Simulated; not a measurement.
# Cu5Er, PBE: a self-consistent calculation at fixed positions

Program: an electronic-structure code (development build), plane waves with its own PAW datasets. The cell matches entry 1524136 of the Crystallography Open Database, at 0.973 times its volume per atom.

## Input

Lengths are in Å, energies in eV and positions fractional. Keys for the starting density, mixing and convergence are left out.

```yaml
crystal:
  lattice:
    - [0.0, 3.470044, 3.470044]
    - [3.470044, 0.0, 3.470044]
    - [3.470044, 3.470044, 0.0]
  atoms:
    - { symbol: Cu, position: [0.625, 0.625, 0.625] }
    - { symbol: Cu, position: [0.125, 0.625, 0.625] }
    - { symbol: Cu, position: [0.625, 0.625, 0.125] }
    - { symbol: Cu, position: [0.625, 0.125, 0.625] }
    - { symbol: Cu, position: [0.25, 0.25, 0.25] }
    - { symbol: Er, position: [0.0, 0.0, 0.0] }
kpoints:
  mp_grid: { grid: [5, 5, 5], shift: [0.0, 0.0, 0.0] }
magnetization:
  spin_polarized: false
scf:
  occupations: { method: fermi_dirac }
  lower_state_search: "off"
hamiltonian:
  pseudopotentials: { kind: paw }
  xc: pbe
basis:
  ecutwfc: 420
```

## Result

- Free energy: -45212.6947 eV per cell, -7535.4491 eV per atom (its zero depends on the PAW datasets)
- Energy extrapolated to zero smearing: -45212.4021 eV per cell
- Valence electrons: 117
- k-points at the start of the run: 10
- Spin: not polarised

Electrons near each atom are the smooth valence density's integral over a sphere (radii in Å: Cu 1.40, Er 1.40). The spheres may overlap, only waves up to 11 Å⁻¹ are summed, and the values aren't ionic charges.

| Atom | Electrons |
|---|---|
| Cu 1 | 18.89 |
| Cu 2 | 18.89 |
| Cu 3 | 18.89 |
| Cu 4 | 18.89 |
| Cu 5 | 18.25 |
| Er 6 | 19.99 |

Long-wave Fourier components of the smooth valence density, as its integral over the cell times exp(-iG·r), in electrons:

| h k l | d, Å | Re | Im |
|---|---|---|---|
| 0 1 0 | 4.007 | -5.90 | 6.70 |
| 1 0 0 | 4.007 | -5.90 | 6.70 |
| 0 0 1 | 4.007 | -5.90 | 6.70 |
| 1 1 1 | 4.007 | -5.90 | -6.70 |
| 1 1 0 | 3.470 | 0.37 | 0.00 |
| 0 1 1 | 3.470 | 0.37 | 0.00 |
| 1 0 1 | 3.470 | 0.37 | 0.00 |
| 1 -1 0 | 2.454 | 25.6 | 0.00 |
| 1 2 1 | 2.454 | 25.6 | 0.00 |
| 2 1 1 | 2.454 | 25.6 | 0.00 |
| 0 1 -1 | 2.454 | 25.6 | 0.00 |
| 1 0 -1 | 2.454 | 25.6 | 0.00 |
| 1 1 2 | 2.454 | 25.6 | 0.00 |
| 1 2 0 | 2.092 | 27.4 | 28.3 |

This state isn't known to be the ground state.
